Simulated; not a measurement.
# Sm, r2SCAN: a self-consistent calculation at fixed positions

Program: an electronic-structure code (development build), plane waves with its own PAW datasets. The cell is a known structure type with other elements put in, then strained and with its atoms displaced. It was generated, and needn't be a real material.

## Input

Lengths are in Å, energies in eV and positions fractional. Keys for the starting density, mixing and convergence are left out.

```yaml
crystal:
  lattice:
    - [0.059897, 2.715348, 2.578993]
    - [2.728436, 0.082431, 2.556459]
    - [2.73608, 2.700458, 0.074787]
  atoms:
    - { symbol: Sm, position: [0.267955, 0.79631, 0.971913] }
kpoints:
  mp_grid: { grid: [6, 6, 6], shift: [0.0, 0.0, 0.0] }
magnetization:
  spin_polarized: false
scf:
  occupations: { method: tetrahedron }
hamiltonian:
  pseudopotentials: { kind: paw }
  xc: r2scan
basis:
  ecutwfc: 500
```

## Result

- Free energy: -8252.9159 eV per cell, -8252.9159 eV per atom (its zero depends on the PAW datasets)
- Valence electrons: 16
- k-points at the start of the run: 112
- Spin: not polarised

Electrons near each atom are the smooth valence density's integral over a sphere (radii in Å: Sm 1.40). The spheres may overlap, only waves up to 11 Å⁻¹ are summed, and the values aren't ionic charges.

| Atom | Electrons |
|---|---|
| Sm 1 | 13.70 |

Long-wave Fourier components of the smooth valence density, as its integral over the cell times exp(-iG·r), in electrons:

| h k l | d, Å | Re | Im |
|---|---|---|---|
| 1 1 1 | 3.120 | 8.70 | -2.01 |
| 1 0 0 | 3.030 | -0.98 | -8.64 |
| 0 0 1 | 3.001 | 8.49 | 1.51 |
| 0 1 0 | 2.993 | 2.47 | 8.24 |
| 0 1 1 | 2.701 | 0.89 | 7.76 |
| 1 0 1 | 2.665 | 0.49 | -7.69 |
| 1 1 0 | 2.529 | 6.71 | -2.87 |
| 1 1 2 | 1.921 | 4.84 | -0.25 |
| 1 -1 0 | 1.874 | -4.55 | -0.82 |
| 2 1 1 | 1.869 | -1.53 | -4.32 |
| 1 2 1 | 1.864 | 2.26 | 3.96 |
| 1 0 -1 | 1.829 | -1.25 | -4.19 |
| 0 1 -1 | 1.801 | 1.91 | 3.78 |
| 1 2 2 | 1.643 | 1.13 | 3.18 |

This state isn't known to be the ground state.
